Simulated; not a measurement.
# Pb3Tm, a composed functional: a self-consistent calculation at fixed positions

Program: an electronic-structure code (development build), plane waves with its own PAW datasets. The cell is a known structure type with other elements put in, at an estimated volume. It was generated, and needn't be a real material.

## Input

Lengths are in Å, energies in eV and positions fractional. Keys for the starting density, mixing and convergence are left out.

```yaml
crystal:
  lattice:
    - [4.765867, 0.0, 0.0]
    - [0.0, 4.765867, 0.0]
    - [0.0, 0.0, 4.765867]
  atoms:
    - { symbol: Pb, position: [0.0, 0.5, 0.5] }
    - { symbol: Pb, position: [0.5, 0.0, 0.5] }
    - { symbol: Pb, position: [0.5, 0.5, 0.0] }
    - { symbol: Tm, position: [0.0, 0.0, 0.0], spin: 2.0 }
kpoints:
  mp_grid: { grid: [4, 4, 4], shift: [0, 0, 0] }
magnetization:
  spin_polarized: true
scf:
  occupations: { method: fermi_dirac, width: 0.01 }
hamiltonian:
  pseudopotentials: { kind: paw }
  xc: { exchange: pbe, correlation: pbe, exx: { coeff: 0.1 } }
basis:
  ecutwfc: 420
```

## Result

- Free energy: -48631.2183 eV per cell, -12157.8046 eV per atom (its zero depends on the PAW datasets)
- Energy extrapolated to zero smearing: -48631.2183 eV per cell
- Valence electrons: 65
- k-points at the start of the run: 10
- Spin: collinear
- Total spin moment of the cell: about 1.2 μB

Electrons near each atom are the smooth valence density's integral over a sphere (radii in Å: Pb 1.40, Tm 1.40). The spheres may overlap, only waves up to 11 Å⁻¹ are summed, and the values aren't ionic charges. The spin moments are the program's own, from other spheres that don't overlap.

| Atom | Electrons | Spin moment, μB |
|---|---|---|
| Pb 1 | 12.07 | 0.02 |
| Pb 2 | 12.07 | 0.01 |
| Pb 3 | 12.07 | 0.01 |
| Tm 4 | 20.90 | 1.16 |

Long-wave Fourier components of the smooth valence density, as its integral over the cell times exp(-iG·r), in electrons:

| h k l | d, Å | Re | Im |
|---|---|---|---|
| 0 0 1 | 4.766 | 8.65 | 0.00 |
| 0 1 0 | 4.766 | 8.65 | 0.00 |
| 1 0 0 | 4.766 | 8.65 | 0.00 |
| 0 1 1 | 3.370 | 8.37 | 0.00 |
| 0 1 -1 | 3.370 | 8.37 | 0.00 |
| 1 0 1 | 3.370 | 8.37 | 0.00 |
| 1 0 -1 | 3.370 | 8.37 | 0.00 |
| 1 1 0 | 3.370 | 8.37 | 0.00 |
| 1 -1 0 | 3.370 | 8.37 | 0.00 |
| 1 1 1 | 2.752 | 35.3 | 0.00 |
| 1 1 -1 | 2.752 | 35.3 | 0.00 |
| 1 -1 1 | 2.752 | 35.3 | 0.00 |
| 1 -1 -1 | 2.752 | 35.3 | 0.00 |
| 0 0 2 | 2.383 | 30.5 | 0.00 |

This state isn't known to be the ground state. An open f shell has many self-consistent states, and a run often ends in a higher one.
